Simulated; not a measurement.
# Se8In8Br8, a composed functional: a self-consistent calculation at fixed positions

Program: an electronic-structure code (development build), plane waves with its own PAW datasets. The cell is a slab in vacuum. It was generated, and needn't be a real material.

## Input

Lengths are in Å, energies in eV and positions fractional. Keys for the starting density, mixing and convergence are left out.

```yaml
crystal:
  lattice:
    - [7.132142, 0.0, 0.0]
    - [3.515716, -7.15662, 0.0]
    - [0.0, 0.0, 25.001887]
  atoms:
    - { symbol: Se, position: [0.725087, 0.444302, 0.03642] }
    - { symbol: Se, position: [0.733284, 0.397289, 0.344374] }
    - { symbol: Se, position: [0.709815, 0.008016, 0.187449] }
    - { symbol: Se, position: [0.712375, 0.959773, 0.490698] }
    - { symbol: Se, position: [0.195025, 0.514598, 0.262022] }
    - { symbol: Se, position: [0.197432, 0.445445, 0.561634] }
    - { symbol: Se, position: [0.28589, 0.905139, 0.113536] }
    - { symbol: Se, position: [0.276632, 0.869861, 0.405991] }
    - { symbol: In, position: [0.856527, 0.115859, 0.092621] }
    - { symbol: In, position: [0.852827, 0.035402, 0.399346] }
    - { symbol: In, position: [0.62317, 0.330414, 0.236398] }
    - { symbol: In, position: [0.633958, 0.264719, 0.535686] }
    - { symbol: In, position: [0.1337, 0.839135, 0.21083] }
    - { symbol: In, position: [0.106735, 0.783843, 0.508735] }
    - { symbol: In, position: [0.364863, 0.599269, 0.061003] }
    - { symbol: In, position: [0.334828, 0.539516, 0.363236] }
    - { symbol: Br, position: [0.734069, 0.921601, 0.036992] }
    - { symbol: Br, position: [0.789756, 0.852089, 0.330325] }
    - { symbol: Br, position: [0.749605, 0.542252, 0.182802] }
    - { symbol: Br, position: [0.662936, 0.491094, 0.476558] }
    - { symbol: Br, position: [0.210473, 0.037789, 0.273383] }
    - { symbol: Br, position: [0.211432, 0.986573, 0.571338] }
    - { symbol: Br, position: [0.273187, 0.405174, 0.115774] }
    - { symbol: Br, position: [0.233571, 0.321176, 0.419449] }
kpoints:
  mp_grid: { grid: [3, 3, 1], shift: [0.5, 0.0, 0.0] }
magnetization:
  spin_polarized: false
scf:
  occupations: { method: cold, width: 0.1243 }
  lower_state_search: "off"
hamiltonian:
  pseudopotentials: { kind: paw }
  xc: { exchange: { rpbe: 0.2, slater: 0.8 }, correlation: lda }
basis:
  ecutwfc: 420
```

## Result

- Free energy: -109035.9691 eV per cell, -4543.1654 eV per atom (its zero depends on the PAW datasets)
- Energy extrapolated to zero smearing: -109035.9691 eV per cell
- Valence electrons: 288
- k-points at the start of the run: 5
- Spin: not polarised

Electrons near each atom are the smooth valence density's integral over a sphere (radii in Å: Se 1.40, In 1.40, Br 1.40). The spheres may overlap, only waves up to 11 Å⁻¹ are summed, and the values aren't ionic charges.

| Atom | Electrons |
|---|---|
| Se 1 | 14.95 |
| Se 2 | 14.84 |
| Se 3 | 14.85 |
| Se 4 | 15.02 |
| Se 5 | 14.85 |
| Se 6 | 14.73 |
| Se 7 | 14.87 |
| Se 8 | 14.83 |
| In 9 | 11.33 |
| In 10 | 11.42 |
| In 11 | 11.31 |
| In 12 | 11.43 |
| In 13 | 11.38 |
| In 14 | 11.36 |
| In 15 | 11.60 |
| In 16 | 11.43 |
| Br 17 | 6.06 |
| Br 18 | 6.09 |
| Br 19 | 6.02 |
| Br 20 | 6.09 |
| Br 21 | 6.07 |
| Br 22 | 6.02 |
| Br 23 | 6.12 |
| Br 24 | 6.03 |

Long-wave Fourier components of the smooth valence density, as the integral over the cell of the density times exp(-iG·r), in electrons:

| h k l | d, Å | Re | Im |
|---|---|---|---|
| 0 0 1 | 25.002 | -46.3 | -139 |
| 0 0 2 | 12.501 | 39.0 | -26.4 |
| 0 0 3 | 8.334 | -28.5 | -23.0 |
| 0 1 0 | 7.157 | -0.46 | 2.46 |
| 0 1 1 | 6.880 | 0.76 | 0.15 |
| 0 1 -1 | 6.880 | -10.5 | 5.03 |
| 1 0 0 | 6.401 | -5.05 | 0.95 |
| 1 1 0 | 6.366 | 74.5 | 37.1 |
| 0 0 4 | 6.250 | 10.3 | -36.4 |
| 0 1 2 | 6.211 | 3.04 | -5.95 |
| 0 1 -2 | 6.211 | 9.33 | 12.0 |
| 1 0 1 | 6.201 | -4.62 | 19.1 |
| 1 0 -1 | 6.201 | -12.5 | 12.4 |
| 1 1 1 | 6.169 | 14.0 | -77.1 |

This state isn't known to be the ground state.
